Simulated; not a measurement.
# Ce2As2, PBE: a self-consistent calculation at fixed positions

Program: an electronic-structure code (development build), plane waves with its own PAW datasets. The cell matches entry 9008610 of the Crystallography Open Database, at 0.993 times its volume per atom.

## Input

Lengths are in Å, energies in eV and positions fractional. Keys for the starting density, mixing and convergence are left out.

```yaml
crystal:
  lattice:
    - [0.0, 3.02315121, 3.02315121]
    - [6.04630241, 0.0, 6.04630241]
    - [3.02315121, 3.02315121, 0.0]
  atoms:
    - { symbol: Ce, position: [0.0, 0.0, 0.0] }
    - { symbol: Ce, position: [0.0, 0.5, 0.0] }
    - { symbol: As, position: [0.5, 0.25, 0.5] }
    - { symbol: As, position: [0.5, 0.75, 0.5] }
kpoints:
  mp_grid: { grid: [5, 3, 5], shift: [0.5, 0.5, 0.5] }
magnetization:
  spin_polarized: true
scf:
  occupations: { method: fermi_dirac }
hamiltonian:
  pseudopotentials: { kind: paw }
  xc: pbe
basis:
  ecutwfc: 420
```

## Result

- Free energy: -22869.3274 eV per cell, -5717.3318 eV per atom (its zero depends on the PAW datasets)
- Energy extrapolated to zero smearing: -22869.1320 eV per cell
- Valence electrons: 54
- k-points at the start of the run: 24
- Spin: collinear
- Total spin moment of the cell: about 1.5 μB

Electrons near each atom are the smooth valence density's integral over a sphere (radii in Å: Ce 1.40, As 1.40). The spheres may overlap, only waves up to 11 Å⁻¹ are summed, and the values aren't ionic charges. The spin moments are the program's own, from other spheres that don't overlap.

| Atom | Electrons | Spin moment, μB |
|---|---|---|
| Ce 1 | 9.28 | 0.69 |
| Ce 2 | 9.28 | 0.69 |
| As 3 | 14.18 | -0.03 |
| As 4 | 14.18 | -0.03 |

Long-wave Fourier components of the smooth valence density, as its integral over the cell times exp(-iG·r), in electrons:

| h k l | d, Å | Re | Im |
|---|---|---|---|
| 0 0 1 | 3.491 | -10.8 | 0.00 |
| 1 0 0 | 3.491 | -10.8 | 0.00 |
| 1 2 1 | 3.491 | -10.8 | 0.00 |
| 0 2 0 | 3.491 | -10.8 | 0.00 |
| 0 2 1 | 3.023 | 29.5 | 0.00 |
| 1 0 1 | 3.023 | 29.5 | 0.00 |
| 1 2 0 | 3.023 | 29.5 | 0.00 |
| 1 0 -1 | 2.138 | 19.2 | 0.00 |
| 1 2 2 | 2.138 | 19.2 | 0.00 |
| 2 2 1 | 2.138 | 19.2 | 0.00 |
| 1 4 1 | 2.138 | 19.2 | 0.00 |
| 0 2 -1 | 2.138 | 19.2 | 0.00 |
| 1 -2 0 | 2.138 | 19.2 | 0.00 |
| 0 2 2 | 1.823 | -10.9 | 0.00 |

This state isn't known to be the ground state. An open f shell has many self-consistent states, and a run often ends in a higher one.
